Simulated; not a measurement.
# I2O2Cl2, r2SCAN: a self-consistent calculation at fixed positions

Program: an electronic-structure code (development build), plane waves with its own PAW datasets. The cell is strained, with displaced atoms. It was generated, and needn't be a real material.

## Input

Lengths are in Å, energies in eV and positions fractional. Keys for the starting density, mixing and convergence are left out.

```yaml
crystal:
  lattice:
    - [4.090706, -0.04439, -0.138196]
    - [-0.038472, 3.430717, -0.030648]
    - [-0.274692, -0.070291, 7.960668]
  atoms:
    - { symbol: I, position: [0.995681, 0.502967, 0.126875] }
    - { symbol: I, position: [0.52984, 0.024852, 0.875798] }
    - { symbol: O, position: [0.012841, 0.011729, 0.985552] }
    - { symbol: O, position: [0.503457, 0.51459, 0.030156] }
    - { symbol: Cl, position: [0.997918, 0.992149, 0.320257] }
    - { symbol: Cl, position: [0.51243, 0.454132, 0.660435] }
kpoints:
  mp_grid: { grid: [5, 5, 3], shift: [0.0, 0.5, 0.0] }
magnetization:
  spin_polarized: false
scf:
  occupations: { method: fermi_dirac }
  lower_state_search: "off"
hamiltonian:
  pseudopotentials: { kind: paw }
  xc: r2scan
basis:
  ecutwfc: 500
```

## Result

- Free energy: -18346.5989 eV per cell, -3057.7665 eV per atom (its zero depends on the PAW datasets)
- Energy extrapolated to zero smearing: -18346.5584 eV per cell
- Valence electrons: 60
- k-points at the start of the run: 38
- Spin: not polarised

Electrons near each atom are the smooth valence density's integral over a sphere (radii in Å: I 1.40, O 0.95, Cl 1.28). The spheres may overlap, only waves up to 11 Å⁻¹ are summed, and the values aren't ionic charges.

| Atom | Electrons |
|---|---|
| I 1 | 15.62 |
| I 2 | 15.44 |
| O 3 | 5.85 |
| O 4 | 5.80 |
| Cl 5 | 6.50 |
| Cl 6 | 6.37 |

Long-wave Fourier components of the smooth valence density, as its integral over the cell times exp(-iG·r), in electrons:

| h k l | d, Å | Re | Im |
|---|---|---|---|
| 0 0 1 | 7.946 | 27.0 | -1.08 |
| 1 0 0 | 4.083 | 0.22 | 2.72 |
| 0 0 2 | 3.973 | 4.40 | -1.55 |
| 1 0 -1 | 3.737 | 2.02 | 24.0 |
| 1 0 1 | 3.534 | -0.95 | -20.7 |
| 0 1 0 | 3.430 | 0.09 | -2.38 |
| 0 1 -1 | 3.171 | -1.98 | -10.1 |
| 0 1 1 | 3.127 | 2.86 | 9.17 |
| 1 0 -2 | 2.950 | 0.46 | 11.0 |
| 1 0 2 | 2.755 | -1.91 | -11.3 |
| 1 -1 0 | 2.656 | -4.25 | -1.01 |
| 0 0 3 | 2.649 | 0.17 | 0.31 |
| 0 1 -2 | 2.621 | -0.94 | -24.3 |
| 1 1 0 | 2.597 | -3.64 | 2.57 |

This state isn't known to be the ground state.
